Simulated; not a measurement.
# Cd4Mg4, r2SCAN: a self-consistent calculation at fixed positions

Program: an electronic-structure code (development build), plane waves with its own PAW datasets. The cell is strained, with displaced atoms. It was generated, and needn't be a real material.

## Input

Lengths are in Å, energies in eV and positions fractional. Keys for the starting density, mixing and convergence are left out.

```yaml
crystal:
  lattice:
    - [5.00067, 0.00838, -0.029313]
    - [0.010806, 6.523022, 0.024464]
    - [-0.030906, 0.020002, 5.377149]
  atoms:
    - { symbol: Cd, position: [0.256815, 0.999065, 0.176842] }
    - { symbol: Cd, position: [0.258777, 0.504686, 0.172478] }
    - { symbol: Cd, position: [0.741273, 0.998879, 0.823187] }
    - { symbol: Cd, position: [0.754047, 0.506673, 0.824089] }
    - { symbol: Mg, position: [0.242895, 0.240116, 0.67818] }
    - { symbol: Mg, position: [0.244567, 0.741218, 0.66979] }
    - { symbol: Mg, position: [0.749464, 0.245262, 0.306967] }
    - { symbol: Mg, position: [0.751532, 0.74801, 0.302421] }
kpoints:
  mp_grid: { grid: [4, 3, 4], shift: [0.0, 0.5, 0.5] }
magnetization:
  spin_polarized: false
scf:
  occupations: { method: fermi_dirac }
  lower_state_search: "off"
hamiltonian:
  pseudopotentials: { kind: paw }
  xc: r2scan
basis:
  ecutwfc: 500
```

## Result

- Free energy: -40779.1320 eV per cell, -5097.3915 eV per atom (its zero depends on the PAW datasets)
- Energy extrapolated to zero smearing: -40779.0941 eV per cell
- Valence electrons: 120
- k-points at the start of the run: 24
- Spin: not polarised

Electrons near each atom are the smooth valence density's integral over a sphere (radii in Å: Cd 1.40, Mg 1.40). The spheres may overlap, only waves up to 11 Å⁻¹ are summed, and the values aren't ionic charges.

| Atom | Electrons |
|---|---|
| Cd 1 | 18.78 |
| Cd 2 | 18.78 |
| Cd 3 | 18.77 |
| Cd 4 | 18.77 |
| Mg 5 | 8.82 |
| Mg 6 | 8.83 |
| Mg 7 | 8.82 |
| Mg 8 | 8.84 |

Long-wave Fourier components of the smooth valence density, as the integral over the cell of the density times exp(-iG·r), in electrons:

| h k l | d, Å | Re | Im |
|---|---|---|---|
| 0 1 0 | 6.523 | 0.24 | 1.54 |
| 0 0 1 | 5.377 | 17.6 | -0.77 |
| 1 0 0 | 5.000 | -1.45 | 0.03 |
| 0 1 1 | 4.164 | -0.44 | 0.23 |
| 0 1 -1 | 4.134 | -0.59 | 0.67 |
| 1 1 0 | 3.975 | -1.28 | 0.06 |
| 1 -1 0 | 3.962 | -0.85 | 0.06 |
| 1 0 -1 | 3.683 | 24.9 | 0.18 |
| 1 0 1 | 3.641 | -27.0 | 3.01 |
| 0 2 0 | 3.261 | 27.7 | -4.01 |
| 1 -1 -1 | 3.211 | 0.39 | 0.24 |
| 1 1 -1 | 3.204 | -1.11 | 2.50 |
| 1 1 1 | 3.189 | -0.94 | -2.09 |
| 1 -1 1 | 3.169 | 0.03 | 0.23 |

This state isn't known to be the ground state.
